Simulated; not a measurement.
# LaO2I2, r2SCAN: a self-consistent calculation at fixed positions

Program: an electronic-structure code (development build), plane waves with its own PAW datasets. The cell is a crystal's, with a point defect. It was generated, and needn't be a real material.

## Input

Lengths are in Å, energies in eV and positions fractional. Keys for the starting density, mixing and convergence are left out.

```yaml
crystal:
  lattice:
    - [4.125311, 0.020473, 0.008578]
    - [0.020473, 4.098509, -0.0164]
    - [0.018891, -0.036116, 9.020633]
  atoms:
    - { symbol: La, position: [0.987102, 0.497131, 0.127382] }
    - { symbol: O, position: [0.015634, 0.033741, 0.00055] }
    - { symbol: O, position: [0.498655, 0.503762, 0.994161] }
    - { symbol: I, position: [0.993397, 0.512015, 0.656978] }
    - { symbol: I, position: [0.51004, 0.989797, 0.336094] }
kpoints:
  mp_grid: { grid: [4, 5, 2], shift: [0.0, 0.5, 0.5] }
magnetization:
  spin_polarized: false
scf:
  occupations: { method: methfessel_paxton, width: 0.1009 }
  lower_state_search: "off"
hamiltonian:
  pseudopotentials: { kind: paw }
  xc: r2scan
basis:
  ecutwfc: 500
```

## Result

- Free energy: -22457.0179 eV per cell, -4491.4036 eV per atom (its zero depends on the PAW datasets)
- Energy extrapolated to zero smearing: -22457.0182 eV per cell
- Valence electrons: 57
- k-points at the start of the run: 20
- Spin: not polarised

Electrons near each atom are the smooth valence density's integral over a sphere (radii in Å: La 1.40, O 0.95, I 1.40). The spheres may overlap, only waves up to 11 Å⁻¹ are summed, and the values aren't ionic charges.

| Atom | Electrons |
|---|---|
| La 1 | 8.27 |
| O 2 | 5.45 |
| O 3 | 5.41 |
| I 4 | 14.81 |
| I 5 | 15.08 |

Long-wave Fourier components of the smooth valence density, as its integral over the cell times exp(-iG·r), in electrons:

| h k l | d, Å | Re | Im |
|---|---|---|---|
| 0 0 1 | 9.020 | 1.51 | -6.96 |
| 0 0 2 | 4.510 | -0.79 | -6.61 |
| 1 0 0 | 4.125 | 5.91 | 1.25 |
| 0 1 0 | 4.098 | -5.98 | 0.66 |
| 1 0 1 | 3.757 | 3.96 | 15.0 |
| 1 0 -1 | 3.745 | 2.81 | -16.8 |
| 0 1 -1 | 3.743 | -3.32 | 14.4 |
| 0 1 1 | 3.720 | -3.63 | -18.1 |
| 1 0 2 | 3.050 | 0.93 | -23.9 |
| 0 1 -2 | 3.045 | -0.87 | -23.6 |
| 1 0 -2 | 3.038 | 0.63 | 21.8 |
| 0 1 2 | 3.021 | -0.82 | 20.5 |
| 0 0 3 | 3.007 | 25.6 | -0.93 |
| 1 1 0 | 2.922 | -14.9 | -1.47 |

This state isn't known to be the ground state.
